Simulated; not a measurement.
# Tb2P2O8, a composed functional +U: a self-consistent calculation at fixed positions

Program: an electronic-structure code (development build), plane waves with its own PAW datasets. The cell is strained, with displaced atoms. It was generated, and needn't be a real material.

## Input

Lengths are in Å, energies in eV and positions fractional. Keys for the starting density, mixing and convergence are left out.

```yaml
crystal:
  lattice:
    - [-3.565979, 3.507103, 3.107054]
    - [3.564779, -3.504837, 3.103091]
    - [3.541898, 3.480757, -3.104463]
  atoms:
    - { symbol: Tb, position: [0.870985, 0.119323, 0.751359] }
    - { symbol: Tb, position: [0.126579, 0.882994, 0.252228] }
    - { symbol: P, position: [0.616171, 0.362666, 0.237211] }
    - { symbol: P, position: [0.369334, 0.624791, 0.751388] }
    - { symbol: O, position: [0.2905, 0.219678, 0.068951] }
    - { symbol: O, position: [0.198271, 0.630743, 0.917709] }
    - { symbol: O, position: [0.640335, 0.223919, 0.423218] }
    - { symbol: O, position: [0.213228, 0.284931, 0.567129] }
    - { symbol: O, position: [0.698689, 0.776714, 0.917929] }
    - { symbol: O, position: [0.790607, 0.714935, 0.435505] }
    - { symbol: O, position: [0.356934, 0.786581, 0.570403] }
    - { symbol: O, position: [0.788661, 0.35868, 0.078718] }
kpoints:
  mp_grid: { grid: [4, 4, 4], shift: [0.0, 0.0, 0.0] }
magnetization:
  spin_polarized: false
scf:
  occupations: { method: tetrahedron }
hamiltonian:
  pseudopotentials: { kind: paw }
  xc: { exchange: { rpbe: 0.61, slater: 0.39 }, correlation: vwn5 }
  hubbard:
    projectors: all-electron-ortho-atomic
    sites: [{ species: Tb, l: f, u_eff: 6.91 }]
basis:
  ecutwfc: 420
```

## Result

- Free energy: -25892.1611 eV per cell, -2157.6801 eV per atom (its zero depends on the PAW datasets)
- Valence electrons: 96
- k-points at the start of the run: 36
- Spin: not polarised

Electrons near each atom are the smooth valence density's integral over a sphere (radii in Å: Tb 1.40, P 1.39, O 0.95). The spheres may overlap, only waves up to 11 Å⁻¹ are summed, and the values aren't ionic charges.

| Atom | Electrons |
|---|---|
| Tb 1 | 16.66 |
| Tb 2 | 16.65 |
| P 3 | 8.98 |
| P 4 | 8.65 |
| O 5 | 5.93 |
| O 6 | 5.86 |
| O 7 | 5.93 |
| O 8 | 5.84 |
| O 9 | 5.92 |
| O 10 | 5.80 |
| O 11 | 5.86 |
| O 12 | 5.89 |

Eigenvalues of the Hubbard occupation matrices (for one spin):

- Tb 1 4f: 0.01 0.01 0.02 1.00 1.00 1.00 1.00
- Tb 2 4f: 0.01 0.01 0.02 1.00 1.00 1.00 1.00

Long-wave Fourier components of the smooth valence density, as its integral over the cell times exp(-iG·r), in electrons:

| h k l | d, Å | Re | Im |
|---|---|---|---|
| 1 -1 0 | 5.000 | 0.54 | -0.39 |
| 0 0 1 | 4.966 | -0.40 | 0.40 |
| 1 0 -1 | 4.677 | 12.2 | 0.25 |
| 0 1 0 | 4.675 | 12.3 | -0.58 |
| 1 0 0 | 4.644 | 12.0 | -0.06 |
| 0 1 -1 | 4.640 | -10.8 | -0.50 |
| 1 -1 -1 | 3.553 | 37.3 | 0.64 |
| 1 -1 1 | 3.494 | -37.5 | 0.49 |
| 1 1 -1 | 3.105 | 0.74 | 0.84 |
| 2 -1 -1 | 2.829 | 3.38 | 0.63 |
| 1 -2 0 | 2.827 | -2.34 | -0.30 |
| 1 0 -2 | 2.815 | -4.34 | -0.89 |
| 0 1 1 | 2.815 | 1.97 | -0.90 |
| 2 -1 0 | 2.806 | -4.64 | -0.28 |

This state isn't known to be the ground state.
